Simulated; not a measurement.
# ScMn4Al8, a composed functional: a self-consistent calculation at fixed positions

Program: an electronic-structure code (development build), plane waves with its own PAW datasets. The cell is a slab in vacuum. It was generated, and needn't be a real material.

## Input

Lengths are in Å, energies in eV and positions fractional. Keys for the starting density, mixing and convergence are left out.

```yaml
crystal:
  lattice:
    - [6.471951, 0.0, 0.0]
    - [-0.913106, -6.389597, 0.0]
    - [0.0, 0.0, 20.14447005]
  atoms:
    - { symbol: Sc, position: [0.798438, 0.204797, 0.57234386] }
    - { symbol: Mn, position: [0.403625, 0.094287, 0.46453312] }
    - { symbol: Mn, position: [0.91746, 0.598687, 0.45943049] }
    - { symbol: Mn, position: [0.265586, 0.233365, 0.57617984] }
    - { symbol: Mn, position: [0.771831, 0.702974, 0.57646482] }
    - { symbol: Al, position: [0.681778, 0.867334, 0.45936166] }
    - { symbol: Al, position: [0.754645, 0.27632, 0.42195203] }
    - { symbol: Al, position: [0.110233, 0.315961, 0.45921113] }
    - { symbol: Al, position: [0.065354, 0.901404, 0.52172735] }
    - { symbol: Al, position: [0.134146, 0.566119, 0.57804797] }
    - { symbol: Al, position: [0.287902, 0.703317, 0.43262368] }
    - { symbol: Al, position: [0.451079, 0.871721, 0.57355197] }
    - { symbol: Al, position: [0.49771, 0.449065, 0.49870183] }
kpoints:
  mp_grid: { grid: [3, 3, 1], shift: [0.0, 0.0, 0.0] }
magnetization:
  spin_polarized: false
scf:
  occupations: { method: gaussian, width: 0.086 }
  lower_state_search: "off"
hamiltonian:
  pseudopotentials: { kind: paw }
  xc: { exchange: r2scan, correlation: pbesol }
efield:
  axis: 3
  dipole_correction: true
  amplitude: -0.093
basis:
  ecutwfc: 500
```

## Result

- Free energy: -22103.3302 eV per cell, -1700.2562 eV per atom (its zero depends on the PAW datasets)
- Energy extrapolated to zero smearing: -22103.3043 eV per cell
- Valence electrons: 95
- k-points at the start of the run: 5
- Spin: not polarised

Electrons near each atom are the smooth valence density's integral over a sphere (radii in Å: Sc 1.40, Mn 1.40, Al 1.40). The spheres may overlap, only waves up to 11 Å⁻¹ are summed, and the values aren't ionic charges.

| Atom | Electrons |
|---|---|
| Sc 1 | 9.34 |
| Mn 2 | 14.68 |
| Mn 3 | 14.81 |
| Mn 4 | 14.46 |
| Mn 5 | 14.42 |
| Al 6 | 2.24 |
| Al 7 | 2.28 |
| Al 8 | 2.39 |
| Al 9 | 2.47 |
| Al 10 | 2.22 |
| Al 11 | 2.16 |
| Al 12 | 2.17 |
| Al 13 | 2.35 |

Long-wave Fourier components of the smooth valence density, as its integral over the cell times exp(-iG·r), in electrons:

| h k l | d, Å | Re | Im |
|---|---|---|---|
| 0 0 1 | 20.145 | -86.7 | 10.4 |
| 0 0 2 | 10.072 | 64.6 | -16.8 |
| 0 0 3 | 6.715 | -35.6 | 16.6 |
| 1 0 0 | 6.407 | 3.55 | 5.40 |
| 0 1 0 | 6.390 | -0.91 | -6.66 |
| 1 0 1 | 6.106 | -5.52 | -3.69 |
| 1 0 -1 | 6.106 | -0.71 | -5.60 |
| 0 1 1 | 6.091 | 3.56 | 6.48 |
| 0 1 -1 | 6.091 | -2.29 | 5.47 |
| 1 0 2 | 5.406 | 6.32 | 0.92 |
| 1 0 -2 | 5.406 | -2.49 | 4.24 |
| 0 1 2 | 5.396 | -5.24 | -5.02 |
| 0 1 -2 | 5.396 | 5.36 | -3.16 |
| 0 0 4 | 5.036 | 7.49 | -9.78 |

This state isn't known to be the ground state.
